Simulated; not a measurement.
# N4O4S6, PBE: a self-consistent calculation at fixed positions

Program: an electronic-structure code (development build), plane waves with its own PAW datasets. The cell is strained, with displaced atoms. It was generated, and needn't be a real material.

## Input

Lengths are in Å, energies in eV and positions fractional. Keys for the starting density, mixing and convergence are left out.

```yaml
crystal:
  lattice:
    - [-6.863314, 0.01789, 0.068495]
    - [0.011927, -4.615291, 0.016262]
    - [-1.098133, 2.281042, 8.250743]
  atoms:
    - { symbol: "N", position: [0.884804, 0.208847, 0.324954] }
    - { symbol: "N", position: [0.626552, 0.887457, 0.673709] }
    - { symbol: "N", position: [0.120944, 0.783662, 0.671899] }
    - { symbol: "N", position: [0.378924, 0.105974, 0.324478] }
    - { symbol: O, position: [0.818126, 0.6865, 0.135241] }
    - { symbol: O, position: [0.690166, 0.564408, 0.868584] }
    - { symbol: O, position: [0.187071, 0.303507, 0.866511] }
    - { symbol: O, position: [0.317031, 0.448777, 0.136215] }
    - { symbol: S, position: [0.745089, 0.87798, 0.00189] }
    - { symbol: S, position: [0.248896, 0.122256, 0.001239] }
    - { symbol: S, position: [0.866713, 0.880148, 0.30831] }
    - { symbol: S, position: [0.631352, 0.586987, 0.693362] }
    - { symbol: S, position: [0.133329, 0.122896, 0.695748] }
    - { symbol: S, position: [0.367316, 0.432159, 0.310792] }
kpoints:
  mp_grid: { grid: [3, 4, 3], shift: [0.0, 0.5, 0.5] }
magnetization:
  spin_polarized: false
scf:
  occupations: { method: fermi_dirac }
  lower_state_search: "off"
hamiltonian:
  pseudopotentials: { kind: paw }
  xc: pbe
basis:
  ecutwfc: 420
```

## Result

- Free energy: -9202.7881 eV per cell, -657.3420 eV per atom (its zero depends on the PAW datasets)
- Energy extrapolated to zero smearing: -9202.7872 eV per cell
- Valence electrons: 80
- k-points at the start of the run: 18
- Spin: not polarised

Electrons near each atom are the smooth valence density's integral over a sphere (radii in Å: N 1.02, O 0.95, S 1.32). The spheres may overlap, only waves up to 11 Å⁻¹ are summed, and the values aren't ionic charges.

| Atom | Electrons |
|---|---|
| N 1 | 4.96 |
| N 2 | 5.06 |
| N 3 | 4.89 |
| N 4 | 4.85 |
| O 5 | 5.81 |
| O 6 | 5.84 |
| O 7 | 5.87 |
| O 8 | 5.80 |
| S 9 | 5.81 |
| S 10 | 5.73 |
| S 11 | 6.72 |
| S 12 | 6.76 |
| S 13 | 6.67 |
| S 14 | 6.51 |

Long-wave Fourier components of the smooth valence density, as its integral over the cell times exp(-iG·r), in electrons:

| h k l | d, Å | Re | Im |
|---|---|---|---|
| 0 0 1 | 8.247 | 9.55 | -0.24 |
| 1 0 0 | 6.795 | 0.21 | 0.00 |
| 1 0 1 | 5.650 | -0.23 | 0.16 |
| 1 0 -1 | 4.915 | 0.07 | 0.11 |
| 0 1 0 | 4.453 | -0.40 | 0.81 |
| 0 1 -1 | 4.436 | -0.69 | -0.38 |
| 0 0 2 | 4.124 | -15.1 | -0.01 |
| 1 -1 1 | 3.792 | 13.1 | 0.06 |
| 1 1 0 | 3.780 | -13.8 | -0.34 |
| 1 0 2 | 3.769 | -0.06 | 0.20 |
| 1 -1 0 | 3.671 | 25.3 | 0.54 |
| 1 1 -1 | 3.642 | -24.9 | 0.30 |
| 0 1 1 | 3.547 | -12.1 | 0.13 |
| 0 1 -2 | 3.522 | -12.4 | -0.46 |

This state isn't known to be the ground state.
